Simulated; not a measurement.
# SrB6, PBE: a self-consistent calculation at fixed positions

Program: an electronic-structure code (development build), plane waves with its own PAW datasets. The cell is a slab in vacuum. It was generated, and needn't be a real material.

## Input

Lengths are in Å, energies in eV and positions fractional. Keys for the starting density, mixing and convergence are left out.

```yaml
crystal:
  lattice:
    - [4.15235, 0.0, 0.0]
    - [0.015383, 4.094997, 0.0]
    - [0.0, 0.0, 17.067499]
  atoms:
    - { symbol: Sr, position: [0.985238, 0.985455, 0.024471] }
    - { symbol: B, position: [0.478925, 0.478434, 0.075371] }
    - { symbol: B, position: [0.232495, 0.497253, 0.149149] }
    - { symbol: B, position: [0.48683, 0.49311, 0.219792] }
    - { symbol: B, position: [0.805554, 0.496408, 0.150024] }
    - { symbol: B, position: [0.524965, 0.21056, 0.153743] }
    - { symbol: B, position: [0.473502, 0.843628, 0.145384] }
kpoints:
  mp_grid: { grid: [4, 5, 1], shift: [0.0, 0.0, 0.0] }
magnetization:
  spin_polarized: false
scf:
  occupations: { method: fermi_dirac }
  lower_state_search: "off"
hamiltonian:
  pseudopotentials: { kind: paw }
  xc: pbe
basis:
  ecutwfc: 420
```

## Result

- Free energy: -4476.4217 eV per cell, -639.4888 eV per atom (its zero depends on the PAW datasets)
- Energy extrapolated to zero smearing: -4476.3962 eV per cell
- Valence electrons: 28
- k-points at the start of the run: 11
- Spin: not polarised

Electrons near each atom are the smooth valence density's integral over a sphere (radii in Å: Sr 1.40, B 1.15). The spheres may overlap, only waves up to 11 Å⁻¹ are summed, and the values aren't ionic charges.

| Atom | Electrons |
|---|---|
| Sr 1 | 8.01 |
| B 2 | 3.18 |
| B 3 | 3.77 |
| B 4 | 3.16 |
| B 5 | 3.27 |
| B 6 | 3.96 |
| B 7 | 3.34 |

Long-wave Fourier components of the smooth valence density, as its integral over the cell times exp(-iG·r), in electrons:

| h k l | d, Å | Re | Im |
|---|---|---|---|
| 0 0 1 | 17.067 | 19.6 | -15.3 |
| 0 0 2 | 8.534 | 4.10 | -16.5 |
| 0 0 3 | 5.689 | -3.36 | -7.09 |
| 0 0 4 | 4.267 | -0.63 | 0.40 |
| 1 0 0 | 4.152 | -0.87 | 0.02 |
| 0 1 0 | 4.095 | -0.23 | -0.17 |
| 1 0 1 | 4.035 | 1.73 | 4.30 |
| 1 0 -1 | 4.035 | 2.23 | -3.95 |
| 0 1 1 | 3.982 | 1.90 | 3.71 |
| 0 1 -1 | 3.982 | 2.79 | -3.48 |
| 1 0 2 | 3.734 | 6.44 | 3.51 |
| 1 0 -2 | 3.734 | 6.92 | -2.58 |
| 0 1 2 | 3.692 | 6.10 | 3.11 |
| 0 1 -2 | 3.692 | 6.84 | -1.81 |

This state isn't known to be the ground state.
